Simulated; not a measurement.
# O6Sr4Cu2, r2SCAN: a self-consistent calculation at fixed positions

Program: an electronic-structure code (development build), plane waves with its own PAW datasets. The cell matches entry 1530992 of the Crystallography Open Database, at 1.010 times its volume per atom.

## Input

Lengths are in Å, energies in eV and positions fractional. Keys for the starting density, mixing and convergence are left out.

```yaml
crystal:
  lattice:
    - [-6.37865586, 1.96426464, 1.75724914]
    - [12.75731172, -3.92852929, 3.51449828]
    - [6.37865586, 1.96426464, -1.75724914]
  atoms:
    - { symbol: O, position: [0.0, 0.0, 0.0] }
    - { symbol: O, position: [0.0, 0.5, 0.0] }
    - { symbol: Sr, position: [0.5, 0.17605, 0.8521] }
    - { symbol: Sr, position: [0.5, 0.67605, 0.8521] }
    - { symbol: Sr, position: [0.5, 0.32395, 0.1479] }
    - { symbol: Sr, position: [0.5, 0.82395, 0.1479] }
    - { symbol: Cu, position: [0.5, 0.0, 0.5], spin: 1.0 }
    - { symbol: Cu, position: [0.5, 0.5, 0.5], spin: 1.0 }
    - { symbol: O, position: [0.5, 0.07735, 0.6547] }
    - { symbol: O, position: [0.5, 0.57735, 0.6547] }
    - { symbol: O, position: [0.5, 0.42265, 0.3453] }
    - { symbol: O, position: [0.5, 0.92265, 0.3453] }
kpoints:
  mp_grid: { grid: [7, 3, 5], shift: [0.0, 0.0, 0.0] }
magnetization:
  spin_polarized: true
scf:
  occupations: { method: cold, width: 0.0364 }
hamiltonian:
  pseudopotentials: { kind: paw }
  xc: r2scan
basis:
  ecutwfc: 500
```

## Result

- Free energy: -30906.4862 eV per cell, -2575.5405 eV per atom (its zero depends on the PAW datasets)
- Energy extrapolated to zero smearing: -30906.4861 eV per cell
- Valence electrons: 114
- k-points at the start of the run: 53
- Spin: collinear, with every site's spin moment under 0.01 μB

Electrons near each atom are the smooth valence density's integral over a sphere (radii in Å: O 0.95, Sr 1.40, Cu 1.40). The spheres may overlap, only waves up to 11 Å⁻¹ are summed, and the values aren't ionic charges.

| Atom | Electrons |
|---|---|
| O 1 | 5.70 |
| O 2 | 5.70 |
| Sr 3 | 8.12 |
| Sr 4 | 8.12 |
| Sr 5 | 8.12 |
| Sr 6 | 8.12 |
| Cu 7 | 19.03 |
| Cu 8 | 19.03 |
| O 9 | 5.66 |
| O 10 | 5.66 |
| O 11 | 5.66 |
| O 12 | 5.66 |

Long-wave Fourier components of the smooth valence density, as its integral over the cell times exp(-iG·r), in electrons:

| h k l | d, Å | Re | Im |
|---|---|---|---|
| 1 -2 -1 | 6.379 | 29.2 | 0.00 |
| 0 0 1 | 3.755 | -18.7 | 0.00 |
| 1 -2 0 | 3.755 | -18.7 | 0.00 |
| 0 2 0 | 3.388 | 38.5 | 0.00 |
| 1 0 -1 | 3.388 | 38.5 | 0.00 |
| 2 -4 -2 | 3.189 | 8.16 | 0.00 |
| 1 -2 -2 | 2.886 | -18.8 | 0.00 |
| 2 -4 -1 | 2.886 | -18.8 | 0.00 |
| 1 -4 -1 | 2.709 | 34.9 | 0.00 |
| 2 -2 -2 | 2.709 | 34.9 | 0.00 |
| 1 0 0 | 2.619 | -51.0 | 0.00 |
| 0 2 -1 | 2.619 | -51.0 | 0.00 |
| 0 2 1 | 2.423 | -8.71 | 0.00 |
| 2 -2 -1 | 2.423 | -8.71 | 0.00 |

This state isn't known to be the ground state.
